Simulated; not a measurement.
# Os4Y2, BLYP: a self-consistent calculation at fixed positions

Program: an electronic-structure code (development build), plane waves with its own PAW datasets. The cell is a known structure type with other elements put in, at an estimated volume. It was generated, and needn't be a real material.

## Input

Lengths are in Å, energies in eV and positions fractional. Keys for the starting density, mixing and convergence are left out.

```yaml
crystal:
  lattice:
    - [0.0, 3.69022464, 3.69022464]
    - [3.69022464, 0.0, 3.69022464]
    - [3.69022464, 3.69022464, 0.0]
  atoms:
    - { symbol: Os, position: [0.625, 0.625, 0.625] }
    - { symbol: Os, position: [0.125, 0.625, 0.625] }
    - { symbol: Os, position: [0.625, 0.625, 0.125] }
    - { symbol: Os, position: [0.625, 0.125, 0.625] }
    - { symbol: "Y", position: [0.0, 0.0, 0.0] }
    - { symbol: "Y", position: [0.25, 0.25, 0.25] }
kpoints:
  mp_grid: { grid: [4, 4, 4], shift: [0.0, 0.0, 0.0] }
magnetization:
  spin_polarized: false
scf:
  occupations: { method: cold, width: 0.2342 }
  lower_state_search: "off"
hamiltonian:
  pseudopotentials: { kind: paw }
  xc: blyp
basis:
  ecutwfc: 420
```

## Result

- Free energy: -53361.2755 eV per cell, -8893.5459 eV per atom (its zero depends on the PAW datasets)
- Energy extrapolated to zero smearing: -53361.2608 eV per cell
- Valence electrons: 86
- k-points at the start of the run: 8
- Spin: not polarised

Electrons near each atom are the smooth valence density's integral over a sphere (radii in Å: Os 1.40, Y 1.40). The spheres may overlap, only waves up to 11 Å⁻¹ are summed, and the values aren't ionic charges.

| Atom | Electrons |
|---|---|
| Os 1 | 15.24 |
| Os 2 | 15.24 |
| Os 3 | 15.24 |
| Os 4 | 15.24 |
| Y 5 | 9.18 |
| Y 6 | 9.18 |

Long-wave Fourier components of the smooth valence density, as the integral over the cell of the density times exp(-iG·r), in electrons:

| h k l | d, Å | Re | Im |
|---|---|---|---|
| 0 0 1 | 4.261 | -9.52 | 9.52 |
| 0 1 0 | 4.261 | -9.52 | 9.52 |
| 1 0 0 | 4.261 | -9.52 | 9.52 |
| 1 1 1 | 4.261 | -9.52 | -9.52 |
| 0 1 -1 | 2.609 | 8.72 | 0.00 |
| 1 0 -1 | 2.609 | 8.72 | 0.00 |
| 1 1 2 | 2.609 | 8.72 | 0.00 |
| 1 2 1 | 2.609 | 8.72 | 0.00 |
| 1 -1 0 | 2.609 | 8.72 | 0.00 |
| 2 1 1 | 2.609 | 8.72 | 0.00 |
| 0 1 2 | 2.225 | 12.2 | 12.2 |
| 0 2 1 | 2.225 | 12.2 | 12.2 |
| 1 0 2 | 2.225 | 12.2 | 12.2 |
| 1 1 -1 | 2.225 | 12.2 | -12.2 |

This state isn't known to be the ground state.
